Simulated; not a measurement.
# O8Ti2Rh2, r2SCAN: a self-consistent calculation at fixed positions

Program: an electronic-structure code (development build), plane waves with its own PAW datasets. The cell is a known structure type with other elements put in, at an estimated volume. It was generated, and needn't be a real material.

## Input

Lengths are in Å, energies in eV and positions fractional. Keys for the starting density, mixing and convergence are left out.

```yaml
crystal:
  lattice:
    - [4.726998, 0.0, 0.0]
    - [0.0, 5.756961, 0.0]
    - [0.0, 0.0, 5.012148]
  atoms:
    - { symbol: O, position: [0.254, 0.3757, 0.3939] }
    - { symbol: O, position: [0.746, 0.3757, 0.1061] }
    - { symbol: O, position: [0.746, 0.6243, 0.6061] }
    - { symbol: O, position: [0.254, 0.6243, 0.8939] }
    - { symbol: Ti, position: [0.0, 0.1773, 0.25] }
    - { symbol: Ti, position: [0.0, 0.8227, 0.75] }
    - { symbol: O, position: [0.2176, 0.108, 0.9321] }
    - { symbol: O, position: [0.7824, 0.108, 0.5679] }
    - { symbol: O, position: [0.7824, 0.892, 0.0679] }
    - { symbol: O, position: [0.2176, 0.892, 0.4321] }
    - { symbol: Rh, position: [0.5, 0.6712, 0.25] }
    - { symbol: Rh, position: [0.5, 0.3288, 0.75] }
kpoints:
  mp_grid: { grid: [4, 3, 4], shift: [0.0, 0.5, 0.0] }
magnetization:
  spin_polarized: false
scf:
  occupations: { method: fermi_dirac }
  lower_state_search: "off"
hamiltonian:
  pseudopotentials: { kind: paw }
  xc: r2scan
total_charge: -1
basis:
  ecutwfc: 500
```

## Result

- Free energy: -22380.3121 eV per cell, -1865.0260 eV per atom (its zero depends on the PAW datasets)
- Energy extrapolated to zero smearing: -22380.2142 eV per cell
- Valence electrons: 107
- k-points at the start of the run: 20
- Spin: not polarised

Electrons near each atom are the smooth valence density's integral over a sphere (radii in Å: O 0.95, Ti 1.40, Rh 1.40). The spheres may overlap, only waves up to 11 Å⁻¹ are summed, and the values aren't ionic charges.

| Atom | Electrons |
|---|---|
| O 1 | 5.71 |
| O 2 | 5.71 |
| O 3 | 5.71 |
| O 4 | 5.71 |
| Ti 5 | 12.25 |
| Ti 6 | 12.25 |
| O 7 | 5.71 |
| O 8 | 5.71 |
| O 9 | 5.71 |
| O 10 | 5.71 |
| Rh 11 | 16.14 |
| Rh 12 | 16.14 |

Long-wave Fourier components of the smooth valence density, as its integral over the cell times exp(-iG·r), in electrons:

| h k l | d, Å | Re | Im |
|---|---|---|---|
| 0 1 0 | 5.757 | -3.40 | 0.00 |
| 1 0 0 | 4.727 | -4.88 | 0.00 |
| 0 1 1 | 3.780 | 3.14 | 0.00 |
| 0 1 -1 | 3.780 | -3.14 | 0.00 |
| 1 1 0 | 3.653 | 22.0 | 0.00 |
| 1 -1 0 | 3.653 | 22.0 | 0.00 |
| 1 1 1 | 2.952 | -29.9 | 0.00 |
| 1 1 -1 | 2.952 | 29.6 | 0.00 |
| 1 -1 1 | 2.952 | 29.9 | 0.00 |
| 1 -1 -1 | 2.952 | -29.6 | 0.00 |
| 0 2 0 | 2.878 | -15.8 | 0.00 |
| 0 0 2 | 2.506 | -16.2 | 0.00 |
| 0 2 1 | 2.496 | -8.69 | 0.00 |
| 0 2 -1 | 2.496 | 8.69 | 0.00 |

This state isn't known to be the ground state.
